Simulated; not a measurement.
# V2F6K2, r2SCAN +U: a self-consistent calculation at fixed positions

Program: an electronic-structure code (development build), plane waves with its own PAW datasets. The cell is a known structure type with other elements put in, at an estimated volume. It was generated, and needn't be a real material.

## Input

Lengths are in Å, energies in eV and positions fractional. Keys for the starting density, mixing and convergence are left out.

```yaml
crystal:
  lattice:
    - [0.0, 4.20770554, 4.20770554]
    - [4.20770554, 0.0, 4.20770554]
    - [4.20770554, 4.20770554, 0.0]
  atoms:
    - { symbol: V, position: [0.0, 0.0, 0.0], spin: 3.0 }
    - { symbol: V, position: [0.5, 0.5, 0.5], spin: -3.0 }
    - { symbol: F, position: [0.75, 0.25, 0.25] }
    - { symbol: F, position: [0.25, 0.75, 0.75] }
    - { symbol: F, position: [0.25, 0.75, 0.25] }
    - { symbol: F, position: [0.75, 0.25, 0.75] }
    - { symbol: F, position: [0.25, 0.25, 0.75] }
    - { symbol: F, position: [0.75, 0.75, 0.25] }
    - { symbol: K, position: [0.25, 0.25, 0.25] }
    - { symbol: K, position: [0.75, 0.75, 0.75] }
kpoints:
  mp_grid: { grid: [4, 4, 4], shift: [0.0, 0.0, 0.0] }
magnetization:
  spin_polarized: true
scf:
  occupations: { method: gaussian, width: 0.0606 }
hamiltonian:
  pseudopotentials: { kind: paw }
  xc: r2scan
  hubbard:
    projectors: all-electron-ortho-atomic
    sites: [{ species: V, l: d, u_eff: 5.5 }]
basis:
  ecutwfc: 500
```

## Result

- Free energy: -13788.6924 eV per cell, -1378.8692 eV per atom (its zero depends on the PAW datasets)
- Energy extrapolated to zero smearing: -13788.6924 eV per cell
- Valence electrons: 86
- k-points at the start of the run: 8
- Spin: collinear
- Total spin moment of the cell: about 0.0 μB

Electrons near each atom are the smooth valence density's integral over a sphere (radii in Å: V 1.40, F 0.96, K 1.40). The spheres may overlap, only waves up to 11 Å⁻¹ are summed, and the values aren't ionic charges. The spin moments are the program's own, from other spheres that don't overlap.

| Atom | Electrons | Spin moment, μB |
|---|---|---|
| V 1 | 12.08 | 2.32 |
| V 2 | 12.08 | -2.32 |
| F 3 | 6.77 | 0.00 |
| F 4 | 6.77 | 0.00 |
| F 5 | 6.77 | 0.00 |
| F 6 | 6.77 | 0.00 |
| F 7 | 6.77 | 0.00 |
| F 8 | 6.77 | 0.00 |
| K 9 | 7.80 | 0.00 |
| K 10 | 7.80 | 0.00 |

Long-wave Fourier components of the smooth valence density, as its integral over the cell times exp(-iG·r), in electrons:

| h k l | d, Å | Re | Im |
|---|---|---|---|
| 0 1 1 | 4.208 | 19.8 | 0.00 |
| 1 0 1 | 4.208 | 19.8 | 0.00 |
| 1 1 0 | 4.208 | 19.8 | 0.00 |
| 0 1 -1 | 2.975 | 15.5 | 0.00 |
| 1 0 -1 | 2.975 | 15.5 | 0.00 |
| 1 1 2 | 2.975 | 15.5 | 0.00 |
| 1 2 1 | 2.975 | 15.5 | 0.00 |
| 1 -1 0 | 2.975 | 15.5 | 0.00 |
| 2 1 1 | 2.975 | 15.5 | 0.00 |
| 0 0 2 | 2.429 | -22.7 | 0.00 |
| 0 2 0 | 2.429 | -22.7 | 0.00 |
| 2 0 0 | 2.429 | -22.7 | 0.00 |
| 2 2 2 | 2.429 | -22.7 | 0.00 |
| 0 2 2 | 2.104 | 44.2 | 0.00 |

This state isn't known to be the ground state.
